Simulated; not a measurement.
# Tb2S4Rb2, PBE: a self-consistent calculation at fixed positions

Program: an electronic-structure code (development build), plane waves with its own PAW datasets. The cell is a known structure type with other elements put in, at an estimated volume. It was generated, and needn't be a real material.

## Input

Lengths are in Å, energies in eV and positions fractional. Keys for the starting density, mixing and convergence are left out.

```yaml
crystal:
  lattice:
    - [2.10687789, 1.21640894, 7.61923066]
    - [-2.10687789, 3.64922581, 0.0]
    - [6.32063367, -1.21640894, -7.61923066]
  atoms:
    - { symbol: Tb, position: [0.0, 0.5, 0.5] }
    - { symbol: Tb, position: [0.5, 0.5, 0.0] }
    - { symbol: S, position: [0.4658, 0.7671, 0.7671] }
    - { symbol: S, position: [0.9658, 0.7671, 0.2671] }
    - { symbol: S, position: [0.0342, 0.2329, 0.7329] }
    - { symbol: S, position: [0.5342, 0.2329, 0.2329] }
    - { symbol: Rb, position: [0.0, 0.0, 0.0] }
    - { symbol: Rb, position: [0.5, 0.0, 0.5] }
kpoints:
  mp_grid: { grid: [3, 5, 3], shift: [0.5, 0.0, 0.0] }
magnetization:
  spin_polarized: true
scf:
  occupations: { method: fermi_dirac, width: 0.0228 }
hamiltonian:
  pseudopotentials: { kind: paw }
  xc: pbe
basis:
  ecutwfc: 420
```

## Result

- Free energy: -30045.0270 eV per cell, -3755.6284 eV per atom (its zero depends on the PAW datasets)
- Energy extrapolated to zero smearing: -30045.0270 eV per cell
- Valence electrons: 80
- k-points at the start of the run: 23 (the crystal's symmetry wasn't imposed)
- Spin: collinear
- Total spin moment of the cell: about 0.0 μB

Electrons near each atom are the smooth valence density's integral over a sphere (radii in Å: Tb 1.40, S 1.32, Rb 1.40). The spheres may overlap, only waves up to 11 Å⁻¹ are summed, and the values aren't ionic charges. The spin moments are the program's own, from other spheres that don't overlap.

| Atom | Electrons | Spin moment, μB |
|---|---|---|
| Tb 1 | 16.59 | -5.86 |
| Tb 2 | 16.59 | 5.86 |
| S 3 | 5.33 | 0.01 |
| S 4 | 5.33 | -0.01 |
| S 5 | 5.33 | -0.01 |
| S 6 | 5.33 | 0.01 |
| Rb 7 | 7.48 | 0.00 |
| Rb 8 | 7.48 | 0.00 |

Long-wave Fourier components of the smooth valence density, as its integral over the cell times exp(-iG·r), in electrons:

| h k l | d, Å | Re | Im |
|---|---|---|---|
| 1 0 -1 | 7.619 | -25.7 | 0.00 |
| 2 0 -2 | 3.810 | 25.5 | 0.00 |
| 0 1 0 | 3.604 | -14.1 | 0.00 |
| 1 0 1 | 3.604 | -14.1 | 0.00 |
| 0 1 -2 | 3.604 | -14.1 | 0.00 |
| 1 1 -1 | 3.476 | 22.2 | 0.00 |
| 0 0 2 | 3.476 | 22.2 | 0.00 |
| 1 -1 1 | 3.476 | 22.2 | 0.00 |
| 1 -1 -1 | 3.076 | 42.3 | 0.00 |
| 1 1 -3 | 3.076 | 42.3 | 0.00 |
| 2 0 0 | 3.076 | 42.3 | 0.00 |
| 2 1 -2 | 2.852 | -9.35 | 0.00 |
| 1 0 -3 | 2.852 | -9.35 | 0.00 |
| 2 -1 0 | 2.852 | -9.35 | 0.00 |

This state isn't known to be the ground state. An open f shell has many self-consistent states, and a run often ends in a higher one.
